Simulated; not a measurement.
# Sr3As3Na3, PBE: a self-consistent calculation at fixed positions

Program: an electronic-structure code (development build), plane waves with its own PAW datasets. The cell is a crystal's, with a point defect. It was generated, and needn't be a real material.

## Input

Lengths are in Å, energies in eV and positions fractional. Keys for the starting density, mixing and convergence are left out.

```yaml
crystal:
  lattice:
    - [3.9083, 7.166294, 0.439116]
    - [-3.819229, 7.114868, 0.377393]
    - [0.036148, 0.276079, 4.675049]
  atoms:
    - { symbol: Sr, position: [0.568513, 0.410498, 0.485863] }
    - { symbol: Sr, position: [0.415756, 0.998999, 0.480664] }
    - { symbol: Sr, position: [0.996477, 0.602741, 0.467204] }
    - { symbol: As, position: [0.004175, 0.992648, 0.511176] }
    - { symbol: As, position: [0.343825, 0.319549, 0.006862] }
    - { symbol: Na, position: [0.675331, 0.655456, 0.004206] }
    - { symbol: Na, position: [0.244866, 0.769993, 0.992926] }
    - { symbol: As, position: [0.756839, 0.995938, 0.019684] }
    - { symbol: Na, position: [0.005171, 0.233879, 0.023209] }
kpoints:
  mp_grid: { grid: [3, 3, 4], shift: [0.0, 0.0, 0.0] }
magnetization:
  spin_polarized: false
scf:
  occupations: { method: fermi_dirac }
  lower_state_search: "off"
hamiltonian:
  pseudopotentials: { kind: paw }
  xc: pbe
basis:
  ecutwfc: 420
```

## Result

- Free energy: -29663.4675 eV per cell, -3295.9408 eV per atom (its zero depends on the PAW datasets)
- Energy extrapolated to zero smearing: -29663.4045 eV per cell
- Valence electrons: 102
- k-points at the start of the run: 19
- Spin: not polarised

Electrons near each atom are the smooth valence density's integral over a sphere (radii in Å: Sr 1.40, As 1.40, Na 1.40). The spheres may overlap, only waves up to 11 Å⁻¹ are summed, and the values aren't ionic charges.

| Atom | Electrons |
|---|---|
| Sr 1 | 8.01 |
| Sr 2 | 8.03 |
| Sr 3 | 8.02 |
| As 4 | 13.89 |
| As 5 | 13.96 |
| Na 6 | 8.43 |
| Na 7 | 8.37 |
| As 8 | 13.78 |
| Na 9 | 8.33 |

Long-wave Fourier components of the smooth valence density, as the integral over the cell of the density times exp(-iG·r), in electrons:

| h k l | d, Å | Re | Im |
|---|---|---|---|
| 1 1 0 | 7.104 | 6.08 | 11.4 |
| 1 0 0 | 6.821 | 5.16 | 0.21 |
| 0 1 0 | 6.755 | 13.6 | -4.03 |
| 0 0 1 | 4.651 | 15.2 | -5.03 |
| 1 1 1 | 4.116 | -8.48 | 8.82 |
| 2 1 0 | 4.059 | 11.3 | -4.26 |
| 1 2 0 | 4.017 | 17.2 | 7.53 |
| 1 0 1 | 3.971 | -7.53 | 1.41 |
| 0 1 1 | 3.909 | -5.01 | -4.89 |
| 1 -1 0 | 3.863 | 18.5 | 2.52 |
| 0 1 -1 | 3.758 | -2.55 | -5.31 |
| 1 0 -1 | 3.726 | -10.0 | 1.47 |
| 1 1 -1 | 3.700 | -10.2 | 3.28 |
| 2 2 0 | 3.552 | 0.70 | -4.43 |

This state isn't known to be the ground state.
